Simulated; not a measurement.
# Ni2Ga4Nd2, PBE: a self-consistent calculation at fixed positions

Program: an electronic-structure code (development build), plane waves with its own PAW datasets. The cell matches entry 1523732 of the Crystallography Open Database, at 1.011 times its volume per atom.

## Input

Lengths are in Å, energies in eV and positions fractional. Keys for the starting density, mixing and convergence are left out.

```yaml
crystal:
  lattice:
    - [4.207274, 0.0, 0.0]
    - [2.103637, -8.813999, 0.0]
    - [0.0, 0.0, -4.148059]
  atoms:
    - { symbol: Ni, position: [0.416, 0.168, 0.5] }
    - { symbol: Ni, position: [0.584, 0.832, 0.5] }
    - { symbol: Ga, position: [0.0, 0.0, 0.5] }
    - { symbol: Nd, position: [0.136, 0.728, 0.0] }
    - { symbol: Nd, position: [0.864, 0.272, 0.0] }
    - { symbol: Ga, position: [0.288, 0.424, 0.5] }
    - { symbol: Ga, position: [0.712, 0.576, 0.5] }
    - { symbol: Ga, position: [0.5, 0.0, 0.0] }
kpoints:
  mp_grid: { grid: [5, 2, 4], shift: [0.5, 0.5, 0.0] }
magnetization:
  spin_polarized: false
scf:
  occupations: { method: fermi_dirac }
  lower_state_search: "off"
hamiltonian:
  pseudopotentials: { kind: paw }
  xc: pbe
basis:
  ecutwfc: 420
```

## Result

- Free energy: -41474.8758 eV per cell, -5184.3595 eV per atom (its zero depends on the PAW datasets)
- Energy extrapolated to zero smearing: -41474.2362 eV per cell
- Valence electrons: 116
- k-points at the start of the run: 15
- Spin: not polarised

Electrons near each atom are the smooth valence density's integral over a sphere (radii in Å: Ni 1.38, Ga 1.40, Nd 1.40). The spheres may overlap, only waves up to 11 Å⁻¹ are summed, and the values aren't ionic charges.

| Atom | Electrons |
|---|---|
| Ni 1 | 17.80 |
| Ni 2 | 17.80 |
| Ga 3 | 12.24 |
| Nd 4 | 11.53 |
| Nd 5 | 11.53 |
| Ga 6 | 12.32 |
| Ga 7 | 12.32 |
| Ga 8 | 12.24 |

Long-wave Fourier components of the smooth valence density, as its integral over the cell times exp(-iG·r), in electrons:

| h k l | d, Å | Re | Im |
|---|---|---|---|
| 0 1 0 | 8.814 | 16.4 | 0.00 |
| 0 2 0 | 4.407 | -0.48 | 0.00 |
| 0 0 1 | 4.148 | -33.9 | 0.00 |
| 1 0 0 | 4.092 | -19.8 | 0.00 |
| 1 1 0 | 4.092 | -19.8 | 0.00 |
| 0 1 1 | 3.753 | 1.03 | 0.00 |
| 0 1 -1 | 3.753 | 1.03 | 0.00 |
| 1 2 0 | 3.421 | 0.55 | 0.00 |
| 1 -1 0 | 3.421 | 0.55 | 0.00 |
| 0 2 1 | 3.021 | -9.02 | 0.00 |
| 0 2 -1 | 3.021 | -9.02 | 0.00 |
| 0 3 0 | 2.938 | -6.53 | 0.00 |
| 1 0 1 | 2.913 | 17.7 | 0.00 |
| 1 0 -1 | 2.913 | 17.7 | 0.00 |

This state isn't known to be the ground state.
